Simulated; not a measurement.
# Yb4Rh4Sb4, PBEsol +U: a self-consistent calculation at fixed positions

Program: an electronic-structure code (development build), plane waves with its own PAW datasets. The cell is a known structure type with other elements put in, at an estimated volume. It was generated, and needn't be a real material.

## Input

Lengths are in Å, energies in eV and positions fractional. Keys for the starting density, mixing and convergence are left out.

```yaml
crystal:
  lattice:
    - [7.218234, 0.0, 0.0]
    - [0.0, 4.494971, 0.0]
    - [0.0, 0.0, 7.648361]
  atoms:
    - { symbol: Yb, position: [0.01156, 0.25, 0.69966] }
    - { symbol: Yb, position: [0.48844, 0.75, 0.19966] }
    - { symbol: Yb, position: [0.51156, 0.25, 0.80034] }
    - { symbol: Yb, position: [0.98844, 0.75, 0.30034] }
    - { symbol: Rh, position: [0.30272, 0.25, 0.41656] }
    - { symbol: Rh, position: [0.19728, 0.75, 0.91656] }
    - { symbol: Rh, position: [0.80272, 0.25, 0.08344] }
    - { symbol: Rh, position: [0.69728, 0.75, 0.58344] }
    - { symbol: Sb, position: [0.18919, 0.25, 0.08955] }
    - { symbol: Sb, position: [0.31081, 0.75, 0.58955] }
    - { symbol: Sb, position: [0.68919, 0.25, 0.41045] }
    - { symbol: Sb, position: [0.81081, 0.75, 0.91045] }
kpoints:
  mp_grid: { grid: [3, 4, 3], shift: [0.0, 0.0, 0.0] }
magnetization:
  spin_polarized: false
scf:
  occupations: { method: fermi_dirac, width: 0.1248 }
hamiltonian:
  pseudopotentials: { kind: paw }
  xc: pbesol
  hubbard:
    projectors: all-electron-ortho-atomic
    sites:
      - { species: Rh, l: d, u_eff: 2.89 }
      - { species: Yb, l: f, u_eff: 2.15 }
basis:
  ecutwfc: 420
```

## Result

- Free energy: -105695.9319 eV per cell, -8807.9943 eV per atom (its zero depends on the PAW datasets)
- Energy extrapolated to zero smearing: -105695.6065 eV per cell
- Valence electrons: 224
- k-points at the start of the run: 12
- Spin: not polarised

Electrons near each atom are the smooth valence density's integral over a sphere (radii in Å: Yb 1.40, Rh 1.40, Sb 1.40). The spheres may overlap, only waves up to 11 Å⁻¹ are summed, and the values aren't ionic charges.

| Atom | Electrons |
|---|---|
| Yb 1 | 22.11 |
| Yb 2 | 22.11 |
| Yb 3 | 22.11 |
| Yb 4 | 22.11 |
| Rh 5 | 16.49 |
| Rh 6 | 16.49 |
| Rh 7 | 16.49 |
| Rh 8 | 16.49 |
| Sb 9 | 13.35 |
| Sb 10 | 13.35 |
| Sb 11 | 13.35 |
| Sb 12 | 13.35 |

Eigenvalues of the Hubbard occupation matrices (for one spin):

- Yb 1 4f: 0.97 0.97 0.97 0.98 0.98 0.99 0.99
- Yb 2 4f: 0.97 0.97 0.97 0.98 0.98 0.99 0.99
- Yb 3 4f: 0.97 0.97 0.97 0.98 0.98 0.99 0.99
- Yb 4 4f: 0.97 0.97 0.97 0.98 0.98 0.99 0.99
- Rh 5 4d: 0.80 0.85 0.85 0.90 0.91
- Rh 6 4d: 0.80 0.85 0.85 0.90 0.91
- Rh 7 4d: 0.80 0.85 0.85 0.90 0.91
- Rh 8 4d: 0.80 0.85 0.85 0.90 0.91

Long-wave Fourier components of the smooth valence density, as its integral over the cell times exp(-iG·r), in electrons:

| h k l | d, Å | Re | Im |
|---|---|---|---|
| 1 0 1 | 5.250 | 6.21 | 0.00 |
| 1 0 -1 | 5.250 | 6.21 | 0.00 |
| 0 1 1 | 3.875 | 22.6 | 0.00 |
| 0 1 -1 | 3.875 | -22.6 | 0.00 |
| 0 0 2 | 3.824 | -16.4 | 0.00 |
| 2 0 0 | 3.609 | 3.28 | 0.00 |
| 1 1 1 | 3.414 | 9.87 | 0.00 |
| 1 1 -1 | 3.414 | 9.87 | 0.00 |
| 1 -1 1 | 3.414 | -9.87 | 0.00 |
| 1 -1 -1 | 3.414 | -9.87 | 0.00 |
| 1 0 2 | 3.379 | 3.22 | 0.00 |
| 1 0 -2 | 3.379 | -3.22 | 0.00 |
| 2 0 1 | 3.264 | 9.68 | 0.00 |
| 2 0 -1 | 3.264 | -9.68 | 0.00 |

This state isn't known to be the ground state.
